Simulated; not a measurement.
# O2C2N4H8, PBE: a self-consistent calculation at fixed positions

Program: an electronic-structure code (development build), plane waves with its own PAW datasets. The cell is strained, with displaced atoms. It was generated, and needn't be a real material.

## Input

Lengths are in Å, energies in eV and positions fractional. Keys for the starting density, mixing and convergence are left out.

```yaml
crystal:
  lattice:
    - [5.605539, -0.03079, 0.162284]
    - [-0.03079, 5.447451, -0.069806]
    - [0.136775, -0.058834, 4.701694]
  atoms:
    - { symbol: O, position: [0.489019, 0.008857, 0.393389] }
    - { symbol: O, position: [0.973825, 0.513698, 0.611403] }
    - { symbol: C, position: [0.499698, 0.002722, 0.660089] }
    - { symbol: C, position: [0.975071, 0.480696, 0.329859] }
    - { symbol: "N", position: [0.65687, 0.870413, 0.838413] }
    - { symbol: "N", position: [0.876184, 0.333741, 0.170411] }
    - { symbol: "N", position: [0.348658, 0.152182, 0.827164] }
    - { symbol: "N", position: [0.151791, 0.670004, 0.172573] }
    - { symbol: H, position: [0.770501, 0.729561, 0.714951] }
    - { symbol: H, position: [0.737312, 0.250322, 0.270692] }
    - { symbol: H, position: [0.245966, 0.27252, 0.676826] }
    - { symbol: H, position: [0.267873, 0.767028, 0.270229] }
    - { symbol: H, position: [0.611642, 0.886283, 0.097202] }
    - { symbol: H, position: [0.903254, 0.378434, 0.934106] }
    - { symbol: H, position: [0.414254, 0.105815, 0.070895] }
    - { symbol: H, position: [0.106784, 0.612865, 0.934375] }
kpoints:
  mp_grid: { grid: [3, 4, 4], shift: [0.5, 0.0, 0.5] }
magnetization:
  spin_polarized: false
scf:
  occupations: { method: fermi_dirac, width: 0.0249 }
  lower_state_search: "off"
hamiltonian:
  pseudopotentials: { kind: paw }
  xc: pbe
basis:
  ecutwfc: 420
```

## Result

- Free energy: -3297.6689 eV per cell, -206.1043 eV per atom (its zero depends on the PAW datasets)
- Energy extrapolated to zero smearing: -3297.6689 eV per cell
- Valence electrons: 48
- k-points at the start of the run: 24
- Spin: not polarised

Electrons near each atom are the smooth valence density's integral over a sphere (radii in Å: O 0.95, C 1.06, N 1.02, H 0.66). The spheres may overlap, only waves up to 11 Å⁻¹ are summed, and the values aren't ionic charges.

| Atom | Electrons |
|---|---|
| O 1 | 5.99 |
| O 2 | 5.87 |
| C 3 | 5.26 |
| C 4 | 5.21 |
| N 5 | 5.20 |
| N 6 | 5.72 |
| N 7 | 5.27 |
| N 8 | 5.23 |
| H 9 | 0.77 |
| H 10 | 0.98 |
| H 11 | 0.71 |
| H 12 | 1.04 |
| H 13 | 0.65 |
| H 14 | 0.73 |
| H 15 | 0.61 |
| H 16 | 0.69 |

Long-wave Fourier components of the smooth valence density, as its integral over the cell times exp(-iG·r), in electrons:

| h k l | d, Å | Re | Im |
|---|---|---|---|
| 1 0 0 | 5.598 | 0.63 | 0.58 |
| 0 1 0 | 5.446 | 1.27 | -0.50 |
| 0 0 1 | 4.695 | -0.81 | -0.24 |
| 1 -1 0 | 3.923 | -22.4 | -1.31 |
| 1 1 0 | 3.884 | -21.8 | -0.52 |
| 1 0 1 | 3.704 | -0.28 | -5.75 |
| 0 1 -1 | 3.600 | 0.57 | -4.44 |
| 0 1 1 | 3.513 | 0.27 | 4.69 |
| 1 0 -1 | 3.499 | 1.27 | 4.78 |
| 1 -1 1 | 3.101 | 6.34 | 11.6 |
| 1 1 1 | 3.026 | 4.82 | -8.92 |
| 1 1 -1 | 2.960 | 6.94 | 10.3 |
| 1 -1 -1 | 2.928 | 4.33 | -7.32 |
| 2 0 0 | 2.799 | 7.29 | 2.92 |

This state isn't known to be the ground state.
